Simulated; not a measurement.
# PbTiO3, PBE: a self-consistent calculation at fixed positions

Program: an electronic-structure code (development build), plane waves with its own PAW datasets. The cell matches entry 2107530 of the Crystallography Open Database, at 1.049 times its volume per atom.

## Input

Lengths are in Å, energies in eV and positions fractional. Keys for the starting density, mixing and convergence are left out.

```yaml
crystal:
  lattice:
    - [4.02808377, 0.0, 0.0]
    - [0.0, 4.02808377, 0.0]
    - [0.0, 0.0, 4.02808377]
  atoms:
    - { symbol: Pb, position: [0.0, 0.0, 0.0] }
    - { symbol: Ti, position: [0.5, 0.5, 0.5] }
    - { symbol: O, position: [0.0, 0.5, 0.5] }
    - { symbol: O, position: [0.5, 0.0, 0.5] }
    - { symbol: O, position: [0.5, 0.5, 0.0] }
kpoints:
  mp_grid: { grid: [5, 5, 5], shift: [0.5, 0.5, 0.5] }
magnetization:
  spin_polarized: false
scf:
  occupations: { method: fermi_dirac, width: 0.0566 }
  lower_state_search: "off"
hamiltonian:
  pseudopotentials: { kind: paw }
  xc: pbe
basis:
  ecutwfc: 420
```

## Result

- Free energy: -16112.2715 eV per cell, -3222.4543 eV per atom (its zero depends on the PAW datasets)
- Energy extrapolated to zero smearing: -16112.2715 eV per cell
- Valence electrons: 44
- k-points at the start of the run: 10
- Spin: not polarised

Electrons near each atom are the smooth valence density's integral over a sphere (radii in Å: Pb 1.40, Ti 1.40, O 0.95). The spheres may overlap, only waves up to 11 Å⁻¹ are summed, and the values aren't ionic charges.

| Atom | Electrons |
|---|---|
| Pb 1 | 11.74 |
| Ti 2 | 11.54 |
| O 3 | 5.65 |
| O 4 | 5.65 |
| O 5 | 5.65 |

Long-wave Fourier components of the smooth valence density, as its integral over the cell times exp(-iG·r), in electrons:

| h k l | d, Å | Re | Im |
|---|---|---|---|
| 0 0 1 | 4.028 | -4.36 | 0.00 |
| 0 1 0 | 4.028 | -4.36 | 0.00 |
| 1 0 0 | 4.028 | -4.36 | 0.00 |
| 0 1 1 | 2.848 | 9.53 | 0.00 |
| 0 1 -1 | 2.848 | 9.53 | 0.00 |
| 1 0 1 | 2.848 | 9.53 | 0.00 |
| 1 0 -1 | 2.848 | 9.53 | 0.00 |
| 1 1 0 | 2.848 | 9.53 | 0.00 |
| 1 -1 0 | 2.848 | 9.53 | 0.00 |
| 1 1 1 | 2.326 | 10.7 | 0.00 |
| 1 1 -1 | 2.326 | 10.7 | 0.00 |
| 1 -1 1 | 2.326 | 10.7 | 0.00 |
| 1 -1 -1 | 2.326 | 10.7 | 0.00 |
| 0 0 2 | 2.014 | 18.3 | 0.00 |

This state isn't known to be the ground state.
